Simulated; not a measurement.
# NaP, LDA: a self-consistent calculation at fixed positions

Program: an electronic-structure code (development build), plane waves with its own PAW datasets. The cell is a known structure type with other elements put in, at an estimated volume, with no exact symmetry. It was generated, and needn't be a real material.

## Input

Lengths are in Å, energies in eV and positions fractional. Keys for the starting density, mixing and convergence are left out.

```yaml
crystal:
  lattice:
    - [0.00209773, 2.68746308, 2.66497098]
    - [2.67292167, 0.01110885, 2.65595987]
    - [2.66965395, 2.67518525, 0.01437556]
  atoms:
    - { symbol: Na, position: [0.980701, 0.012669, 0.005593] }
    - { symbol: P, position: [0.483701, 0.509704, 0.496309] }
kpoints:
  mp_grid: { grid: [6, 6, 6], shift: [0.0, 0.5, 0.0] }
magnetization:
  spin_polarized: false
scf:
  occupations: { method: gaussian, width: 0.0201 }
  lower_state_search: "off"
hamiltonian:
  pseudopotentials: { kind: paw }
  xc: lda
basis:
  ecutwfc: 420
```

## Result

- Free energy: -2191.2496 eV per cell, -1095.6248 eV per atom (its zero depends on the PAW datasets)
- Energy extrapolated to zero smearing: -2191.2493 eV per cell
- Valence electrons: 14
- k-points at the start of the run: 108
- Spin: not polarised

Electrons near each atom are the smooth valence density's integral over a sphere (radii in Å: Na 1.40, P 1.39). The spheres may overlap, only waves up to 11 Å⁻¹ are summed, and the values aren't ionic charges.

| Atom | Electrons |
|---|---|
| Na 1 | 8.63 |
| P 2 | 4.08 |

Long-wave Fourier components of the smooth valence density, as the integral over the cell of the density times exp(-iG·r), in electrons:

| h k l | d, Å | Re | Im |
|---|---|---|---|
| 1 1 1 | 3.090 | 4.92 | -0.08 |
| 1 0 0 | 3.086 | 4.88 | 0.63 |
| 0 1 0 | 3.072 | 4.89 | -0.42 |
| 0 0 1 | 3.067 | 4.91 | -0.28 |
| 1 0 1 | 2.676 | 7.52 | 0.70 |
| 0 1 1 | 2.670 | 7.50 | -0.77 |
| 1 1 0 | 2.653 | 7.49 | 0.31 |
| 2 1 1 | 1.892 | 5.22 | 0.68 |
| 1 -1 0 | 1.891 | 5.16 | 1.04 |
| 1 1 2 | 1.890 | 5.25 | -0.13 |
| 1 2 1 | 1.884 | 5.23 | -0.37 |
| 1 0 -1 | 1.880 | 5.17 | 0.80 |
| 0 1 -1 | 1.876 | 5.22 | -0.24 |
| 2 1 2 | 1.616 | 4.42 | 0.42 |

This state isn't known to be the ground state.
